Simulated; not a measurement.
# K2Te4Dy2, revPBE: a self-consistent calculation at fixed positions

Program: an electronic-structure code (development build), plane waves with its own PAW datasets. The cell is a known structure type with other elements put in, at an estimated volume. It was generated, and needn't be a real material.

## Input

Lengths are in Å, energies in eV and positions fractional. Keys for the starting density, mixing and convergence are left out.

```yaml
crystal:
  lattice:
    - [3.790608, 0.0, 0.0]
    - [-1.895304, 3.282764, 0.0]
    - [0.0, 0.0, 18.560906]
  atoms:
    - { symbol: K, position: [0.0, 0.0, 0.0] }
    - { symbol: K, position: [0.0, 0.0, 0.5] }
    - { symbol: Te, position: [0.3333, 0.6667, 0.152] }
    - { symbol: Te, position: [0.6666, 0.3333, 0.652] }
    - { symbol: Te, position: [0.3333, 0.6667, 0.348] }
    - { symbol: Te, position: [0.6667, 0.3334, 0.848] }
    - { symbol: Dy, position: [0.0, 0.0, 0.25] }
    - { symbol: Dy, position: [0.0, 0.0, 0.75] }
kpoints:
  mp_grid: { grid: [6, 6, 1], shift: [0.0, 0.0, 0.5] }
magnetization:
  spin_polarized: false
scf:
  occupations: { method: fermi_dirac }
  lower_state_search: "off"
hamiltonian:
  pseudopotentials: { kind: paw }
  xc: revpbe
basis:
  ecutwfc: 420
```

## Result

- Free energy: -52252.3166 eV per cell, -6531.5396 eV per atom (its zero depends on the PAW datasets)
- Energy extrapolated to zero smearing: -52251.5862 eV per cell
- Valence electrons: 122
- k-points at the start of the run: 13
- Spin: not polarised

Electrons near each atom are the smooth valence density's integral over a sphere (radii in Å: K 1.40, Te 1.40, Dy 1.40). The spheres may overlap, only waves up to 11 Å⁻¹ are summed, and the values aren't ionic charges.

| Atom | Electrons |
|---|---|
| K 1 | 7.86 |
| K 2 | 7.86 |
| Te 3 | 14.32 |
| Te 4 | 14.32 |
| Te 5 | 14.32 |
| Te 6 | 14.32 |
| Dy 7 | 18.20 |
| Dy 8 | 18.20 |

Long-wave Fourier components of the smooth valence density, as the integral over the cell of the density times exp(-iG·r), in electrons:

| h k l | d, Å | Re | Im |
|---|---|---|---|
| 0 0 2 | 9.280 | -41.2 | 0.00 |
| 0 0 4 | 4.640 | 5.86 | 0.00 |
| 0 1 0 | 3.283 | 17.6 | 0.00 |
| 1 0 0 | 3.283 | 17.6 | 0.00 |
| 1 -1 0 | 3.283 | 17.6 | -0.01 |
| 0 1 1 | 3.233 | 28.5 | 0.00 |
| 0 1 -1 | 3.233 | -28.5 | 0.01 |
| 1 0 1 | 3.233 | -28.5 | 0.00 |
| 1 0 -1 | 3.233 | 28.5 | 0.01 |
| 1 -1 1 | 3.233 | 28.5 | 0.01 |
| 1 -1 -1 | 3.233 | -28.5 | -0.01 |
| 0 1 2 | 3.095 | -9.11 | -0.01 |
| 0 1 -2 | 3.095 | -9.10 | 0.00 |
| 1 0 2 | 3.095 | -9.11 | 0.01 |

This state isn't known to be the ground state. Spin polarisation was switched off, and a magnetic state may lie much lower.
